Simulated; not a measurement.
# AuYb, a composed functional: a self-consistent calculation at fixed positions

Program: an electronic-structure code (development build), plane waves with its own PAW datasets. The cell matches entry 2310080 of the Crystallography Open Database, at 1.050 times its volume per atom.

## Input

Lengths are in Å, energies in eV and positions fractional. Keys for the starting density, mixing and convergence are left out.

```yaml
crystal:
  lattice:
    - [3.62133599, 0.0, 0.0]
    - [0.0, 3.62133599, 0.0]
    - [0.0, 0.0, 3.62133599]
  atoms:
    - { symbol: Au, position: [0.0, 0.0, 0.0] }
    - { symbol: Yb, position: [0.5, 0.5, 0.5], spin: 1.0 }
kpoints:
  mp_grid: { grid: [5, 5, 5], shift: [0, 0, 0] }
magnetization:
  spin_polarized: true
scf:
  occupations: { method: gaussian, width: 0.0159 }
hamiltonian:
  pseudopotentials: { kind: paw }
  xc:
    exchange: pbe
    correlation: pbe
    exx: { coeff: 0.286, omega: 0.177 }
basis:
  ecutwfc: 420
```

## Result

- Free energy: -26947.8377 eV per cell, -13473.9189 eV per atom (its zero depends on the PAW datasets)
- Energy extrapolated to zero smearing: -26947.8376 eV per cell
- Valence electrons: 43
- k-points at the start of the run: 10
- Spin: collinear
- Total spin moment of the cell: about 0.1 μB

Electrons near each atom are the smooth valence density's integral over a sphere (radii in Å: Au 1.40, Yb 1.40). The spheres may overlap, only waves up to 11 Å⁻¹ are summed, and the values aren't ionic charges. The spin moments are the program's own, from other spheres that don't overlap.

| Atom | Electrons | Spin moment, μB |
|---|---|---|
| Au 1 | 17.90 | 0.02 |
| Yb 2 | 22.13 | 0.03 |

Long-wave Fourier components of the smooth valence density, as its integral over the cell times exp(-iG·r), in electrons:

| h k l | d, Å | Re | Im |
|---|---|---|---|
| 0 0 1 | 3.621 | -4.63 | 0.00 |
| 0 1 0 | 3.621 | -4.63 | 0.00 |
| 1 0 0 | 3.621 | -4.63 | 0.00 |
| 0 1 1 | 2.561 | 24.9 | 0.00 |
| 0 1 -1 | 2.561 | 24.9 | 0.00 |
| 1 0 1 | 2.561 | 24.9 | 0.00 |
| 1 0 -1 | 2.561 | 24.9 | 0.00 |
| 1 1 0 | 2.561 | 24.9 | 0.00 |
| 1 -1 0 | 2.561 | 24.9 | 0.00 |
| 1 1 1 | 2.091 | -5.10 | 0.00 |
| 1 1 -1 | 2.091 | -5.10 | 0.00 |
| 1 -1 1 | 2.091 | -5.10 | 0.00 |
| 1 -1 -1 | 2.091 | -5.10 | 0.00 |
| 0 0 2 | 1.811 | 16.6 | 0.00 |

This state isn't known to be the ground state.
